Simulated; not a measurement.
# In2Sb4S8Br2, r2SCAN: a self-consistent calculation at fixed positions

Program: an electronic-structure code (development build), plane waves with its own PAW datasets. The cell is a slab in vacuum. It was generated, and needn't be a real material.

## Input

Lengths are in Å, energies in eV and positions fractional. Keys for the starting density, mixing and convergence are left out.

```yaml
crystal:
  lattice:
    - [3.819905, 0.0, 0.0]
    - [2.290142, 9.717563, 0.0]
    - [0.0, 0.0, 26.29841571]
  atoms:
    - { symbol: In, position: [0.48485, 0.902645, 0.4963469] }
    - { symbol: In, position: [0.119316, 0.608478, 0.54939818] }
    - { symbol: Sb, position: [0.885708, 0.183118, 0.42130356] }
    - { symbol: Sb, position: [0.750968, 0.330059, 0.6363304] }
    - { symbol: Sb, position: [0.953918, 0.90679, 0.67678661] }
    - { symbol: Sb, position: [0.639564, 0.620124, 0.37378778] }
    - { symbol: S, position: [0.520321, 0.765776, 0.58011255] }
    - { symbol: S, position: [0.054401, 0.744544, 0.46617604] }
    - { symbol: S, position: [0.358895, 0.11235, 0.66368478] }
    - { symbol: S, position: [0.248306, 0.417107, 0.38739114] }
    - { symbol: S, position: [0.892232, 0.16046, 0.32321339] }
    - { symbol: S, position: [0.076841, 0.78565, 0.34715832] }
    - { symbol: S, position: [0.437366, 0.01473, 0.41356856] }
    - { symbol: S, position: [0.187136, 0.484309, 0.63287071] }
    - { symbol: Br, position: [0.90448, 0.06331, 0.53799958] }
    - { symbol: Br, position: [0.714322, 0.450139, 0.50946597] }
kpoints:
  mp_grid: { grid: [5, 2, 1], shift: [0.5, 0.5, 0.0] }
magnetization:
  spin_polarized: false
scf:
  occupations: { method: fermi_dirac }
  lower_state_search: "off"
hamiltonian:
  pseudopotentials: { kind: paw }
  xc: r2scan
efield:
  axis: 3
  dipole_correction: true
  amplitude: 0.136
basis:
  ecutwfc: 500
```

## Result

- Free energy: -50052.8506 eV per cell, -3128.3032 eV per atom (its zero depends on the PAW datasets)
- Energy extrapolated to zero smearing: -50052.6620 eV per cell
- Valence electrons: 148
- k-points at the start of the run: 5
- Spin: not polarised

Electrons near each atom are the smooth valence density's integral over a sphere (radii in Å: In 1.40, Sb 1.40, S 1.32, Br 1.40). The spheres may overlap, only waves up to 11 Å⁻¹ are summed, and the values aren't ionic charges.

| Atom | Electrons |
|---|---|
| In 1 | 11.51 |
| In 2 | 11.49 |
| Sb 3 | 12.96 |
| Sb 4 | 13.02 |
| Sb 5 | 12.74 |
| Sb 6 | 12.80 |
| S 7 | 5.32 |
| S 8 | 5.37 |
| S 9 | 5.11 |
| S 10 | 5.11 |
| S 11 | 4.95 |
| S 12 | 5.14 |
| S 13 | 5.41 |
| S 14 | 5.46 |
| Br 15 | 6.15 |
| Br 16 | 6.15 |

Long-wave Fourier components of the smooth valence density, as its integral over the cell times exp(-iG·r), in electrons:

| h k l | d, Å | Re | Im |
|---|---|---|---|
| 0 0 1 | 26.298 | -112 | 6.47 |
| 0 0 2 | 13.149 | 35.3 | -2.40 |
| 0 1 0 | 9.718 | 4.81 | 6.69 |
| 0 1 1 | 9.115 | 0.65 | -2.93 |
| 0 1 -1 | 9.115 | -2.89 | -11.4 |
| 0 0 3 | 8.766 | 22.8 | -8.96 |
| 0 1 2 | 7.815 | -4.57 | 9.39 |
| 0 1 -2 | 7.815 | -1.48 | 8.09 |
| 0 0 4 | 6.575 | -29.6 | 13.9 |
| 0 1 3 | 6.509 | -6.47 | -23.5 |
| 0 1 -3 | 6.509 | 0.94 | 1.17 |
| 0 1 4 | 5.445 | 29.9 | 32.9 |
| 0 1 -4 | 5.445 | 1.62 | -6.44 |
| 0 0 5 | 5.260 | 2.70 | -3.96 |

This state isn't known to be the ground state.
